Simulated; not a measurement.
# S4Cs2Au3, r2SCAN: a self-consistent calculation at fixed positions

Program: an electronic-structure code (development build), plane waves with its own PAW datasets. The cell is disordered. It was generated, and needn't be a real material.

## Input

Lengths are in Å, energies in eV and positions fractional. Keys for the starting density, mixing and convergence are left out.

```yaml
crystal:
  lattice:
    - [5.888043, -1.294406, -0.830001]
    - [1.41985, 5.871749, 1.166864]
    - [0.934422, 0.306959, 7.032848]
  atoms:
    - { symbol: S, position: [0.914139, 0.307886, 0.670064] }
    - { symbol: S, position: [0.433641, 0.696094, 0.236106] }
    - { symbol: S, position: [0.158223, 0.438905, 0.407603] }
    - { symbol: S, position: [0.684149, 0.615192, 0.754588] }
    - { symbol: Cs, position: [0.179885, 0.821674, 0.651375] }
    - { symbol: Cs, position: [0.22088, 0.197275, 0.059959] }
    - { symbol: Au, position: [0.886879, 0.724786, 0.187765] }
    - { symbol: Au, position: [0.498374, 0.296126, 0.624446] }
    - { symbol: Au, position: [0.718879, 0.284995, 0.274043] }
kpoints:
  mp_grid: { grid: [3, 3, 3], shift: [0.0, 0.0, 0.5] }
magnetization:
  spin_polarized: false
scf:
  occupations: { method: fermi_dirac }
  lower_state_search: "off"
hamiltonian:
  pseudopotentials: { kind: paw }
  xc: r2scan
basis:
  ecutwfc: 500
```

## Result

- Free energy: -54484.1779 eV per cell, -6053.7975 eV per atom (its zero depends on the PAW datasets)
- Energy extrapolated to zero smearing: -54484.0979 eV per cell
- Valence electrons: 99
- k-points at the start of the run: 14
- Spin: not polarised

Electrons near each atom are the smooth valence density's integral over a sphere (radii in Å: S 1.32, Cs 1.40, Au 1.40). The spheres may overlap, only waves up to 11 Å⁻¹ are summed, and the values aren't ionic charges.

| Atom | Electrons |
|---|---|
| S 1 | 5.16 |
| S 2 | 5.10 |
| S 3 | 5.26 |
| S 4 | 5.05 |
| Cs 5 | 6.71 |
| Cs 6 | 6.71 |
| Au 7 | 17.67 |
| Au 8 | 17.77 |
| Au 9 | 17.68 |

Long-wave Fourier components of the smooth valence density, as its integral over the cell times exp(-iG·r), in electrons:

| h k l | d, Å | Re | Im |
|---|---|---|---|
| 0 0 1 | 6.857 | -11.9 | -16.0 |
| 1 0 0 | 6.085 | -3.02 | 15.7 |
| 0 1 0 | 5.942 | -17.5 | -14.4 |
| 0 1 1 | 5.209 | 14.6 | 17.7 |
| 1 0 -1 | 4.588 | -5.52 | 14.3 |
| 1 0 1 | 4.515 | 27.9 | -11.4 |
| 1 -1 0 | 4.254 | -0.12 | -28.6 |
| 1 1 0 | 4.249 | 7.17 | 12.5 |
| 0 1 -1 | 4.006 | -1.23 | 11.3 |
| 1 -1 -1 | 3.983 | 9.21 | -3.11 |
| 1 1 1 | 3.931 | -10.1 | -6.20 |
| 0 0 2 | 3.429 | -26.6 | -24.6 |
| 0 1 2 | 3.372 | 7.42 | -4.12 |
| 1 1 -1 | 3.359 | -13.3 | -9.34 |

This state isn't known to be the ground state.
